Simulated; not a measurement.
# In6Hf6Sc, r2SCAN: a self-consistent calculation at fixed positions

Program: an electronic-structure code (development build), plane waves with its own PAW datasets. The cell is disordered. It was generated, and needn't be a real material.

## Input

Lengths are in Å, energies in eV and positions fractional. Keys for the starting density, mixing and convergence are left out.

```yaml
crystal:
  lattice:
    - [7.213514, 1.103802, 0.025025]
    - [1.77852, 7.742681, 0.455654]
    - [-0.111171, 1.527127, 5.704164]
  atoms:
    - { symbol: In, position: [0.006353, 0.709301, 0.263288] }
    - { symbol: In, position: [0.356483, 0.380795, 0.065943] }
    - { symbol: Hf, position: [0.81317, 0.051977, 0.871368] }
    - { symbol: Hf, position: [0.113566, 0.165388, 0.078994] }
    - { symbol: Hf, position: [0.465389, 0.378707, 0.530785] }
    - { symbol: Hf, position: [0.689742, 0.516728, 0.819748] }
    - { symbol: Hf, position: [0.01791, 0.67662, 0.761011] }
    - { symbol: Hf, position: [0.080107, 0.305789, 0.529652] }
    - { symbol: Sc, position: [0.319205, 0.839997, 0.532002] }
    - { symbol: In, position: [0.713722, 0.583718, 0.26746] }
    - { symbol: In, position: [0.795788, 0.124632, 0.362973] }
    - { symbol: In, position: [0.437825, 0.025382, 0.810063] }
    - { symbol: In, position: [0.333793, 0.750998, 0.094662] }
kpoints:
  mp_grid: { grid: [3, 3, 3], shift: [0.5, 0.5, 0.5] }
magnetization:
  spin_polarized: false
scf:
  occupations: { method: fermi_dirac, width: 0.0401 }
  lower_state_search: "off"
hamiltonian:
  pseudopotentials: { kind: paw }
  xc: r2scan
basis:
  ecutwfc: 500
```

## Result

- Free energy: -130205.7655 eV per cell, -10015.8281 eV per atom (its zero depends on the PAW datasets)
- Energy extrapolated to zero smearing: -130205.7280 eV per cell
- Valence electrons: 245
- k-points at the start of the run: 14
- Spin: not polarised

Electrons near each atom are the smooth valence density's integral over a sphere (radii in Å: In 1.40, Hf 1.40, Sc 1.40). The spheres may overlap, only waves up to 11 Å⁻¹ are summed, and the values aren't ionic charges.

| Atom | Electrons |
|---|---|
| In 1 | 11.79 |
| In 2 | 11.64 |
| Hf 3 | 23.94 |
| Hf 4 | 23.98 |
| Hf 5 | 23.99 |
| Hf 6 | 23.87 |
| Hf 7 | 23.90 |
| Hf 8 | 23.91 |
| Sc 9 | 9.53 |
| In 10 | 11.72 |
| In 11 | 11.62 |
| In 12 | 11.78 |
| In 13 | 11.81 |

Long-wave Fourier components of the smooth valence density, as its integral over the cell times exp(-iG·r), in electrons:

| h k l | d, Å | Re | Im |
|---|---|---|---|
| 0 1 0 | 7.018 | -21.6 | -24.4 |
| 1 0 0 | 6.751 | 24.1 | -1.13 |
| 1 1 0 | 6.173 | 12.1 | -1.29 |
| 0 0 1 | 5.601 | 7.10 | 29.2 |
| 0 1 1 | 5.264 | 20.2 | 9.17 |
| 1 1 1 | 4.600 | -9.64 | -15.4 |
| 1 0 -1 | 4.537 | 28.0 | 10.7 |
| 1 -1 0 | 4.144 | 24.5 | -6.21 |
| 1 0 1 | 4.115 | -11.7 | 6.60 |
| 0 1 -1 | 3.828 | 29.8 | 17.6 |
| 1 -1 -1 | 3.813 | -8.55 | 16.7 |
| 1 1 -1 | 3.808 | 19.7 | -5.69 |
| 1 2 0 | 3.749 | -5.11 | 7.74 |
| 2 1 0 | 3.626 | -33.8 | 25.3 |

This state isn't known to be the ground state.
